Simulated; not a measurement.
# CaO10B5, PBE: a self-consistent calculation at fixed positions

Program: an electronic-structure code (development build), plane waves with its own PAW datasets. The system is an isolated atom, molecule or cluster in a periodic box.

## Input

Lengths are in Å, energies in eV and positions fractional. Keys for the starting density, mixing and convergence are left out.

```yaml
crystal:
  lattice:
    - [13.90588, 0.0, 0.0]
    - [0.0, 14.434411, 0.0]
    - [0.0, 0.0, 13.520368]
  atoms:
    - { symbol: Ca, position: [0.499487982, 0.462698067, 0.504392272] }
    - { symbol: O, position: [0.634905691, 0.458421995, 0.600633024] }
    - { symbol: O, position: [0.505265719, 0.620832295, 0.533583791] }
    - { symbol: B, position: [0.691359946, 0.386358589, 0.575849843] }
    - { symbol: O, position: [0.703403799, 0.365914096, 0.479049957] }
    - { symbol: B, position: [0.495234693, 0.644184211, 0.62640848] }
    - { symbol: O, position: [0.53549836, 0.593678874, 0.694946823] }
    - { symbol: O, position: [0.365495265, 0.474610081, 0.40783678] }
    - { symbol: B, position: [0.310041309, 0.544358554, 0.432389082] }
    - { symbol: O, position: [0.296596201, 0.567005895, 0.528614348] }
    - { symbol: O, position: [0.602842787, 0.490862869, 0.376858374] }
    - { symbol: B, position: [0.565539273, 0.547050512, 0.305053177] }
    - { symbol: O, position: [0.504563306, 0.613994392, 0.326219199] }
    - { symbol: O, position: [0.43933789, 0.714263973, 0.651811462] }
    - { symbol: O, position: [0.494010999, 0.30844614, 0.478076547] }
    - { symbol: B, position: [0.504690762, 0.285736027, 0.384310903] }
kpoints:
  mp_grid: { grid: [1, 1, 1], shift: [0.0, 0.0, 0.0] }
magnetization:
  spin_polarized: false
scf:
  occupations: { method: gaussian, width: 0.0604 }
  lower_state_search: "off"
hamiltonian:
  pseudopotentials: { kind: paw }
  xc: pbe
basis:
  ecutwfc: 420
```

## Result

- Free energy: -8258.7314 eV per cell, -516.1707 eV per atom (its zero depends on the PAW datasets)
- Energy extrapolated to zero smearing: -8258.6985 eV per cell
- Valence electrons: 85
- k-points at the start of the run: 1
- Spin: not polarised

Electrons near each atom are the smooth valence density's integral over a sphere (radii in Å: Ca 1.40, O 0.95, B 1.15). The spheres may overlap, only waves up to 11 Å⁻¹ are summed, and the values aren't ionic charges.

| Atom | Electrons |
|---|---|
| Ca 1 | 8.58 |
| O 2 | 5.70 |
| O 3 | 5.72 |
| B 4 | 4.34 |
| O 5 | 5.61 |
| B 6 | 6.24 |
| O 7 | 5.62 |
| O 8 | 5.76 |
| B 9 | 4.49 |
| O 10 | 5.61 |
| O 11 | 5.68 |
| B 12 | 4.41 |
| O 13 | 5.65 |
| O 14 | 5.58 |
| O 15 | 5.76 |
| B 16 | 3.26 |

Long-wave Fourier components of the smooth valence density, as its integral over the cell times exp(-iG·r), in electrons:

| h k l | d, Å | Re | Im |
|---|---|---|---|
| 0 1 0 | 14.434 | -63.3 | 3.96 |
| 1 0 0 | 13.906 | -65.0 | 3.90 |
| 0 0 1 | 13.520 | -65.3 | -0.01 |
| 1 1 0 | 10.015 | 57.1 | -9.69 |
| 1 -1 0 | 10.015 | 36.7 | 3.00 |
| 0 1 1 | 9.868 | 40.7 | 5.22 |
| 0 1 -1 | 9.868 | 57.4 | 0.08 |
| 1 0 1 | 9.694 | 47.0 | -2.22 |
| 1 0 -1 | 9.694 | 49.1 | -1.81 |
| 1 1 1 | 8.047 | -34.2 | 1.44 |
| 1 1 -1 | 8.047 | -54.1 | 0.33 |
| 1 -1 1 | 8.047 | -30.9 | -3.36 |
| 1 -1 -1 | 8.047 | -20.2 | 5.85 |
| 0 2 0 | 7.217 | 22.4 | -6.31 |

This state isn't known to be the ground state.
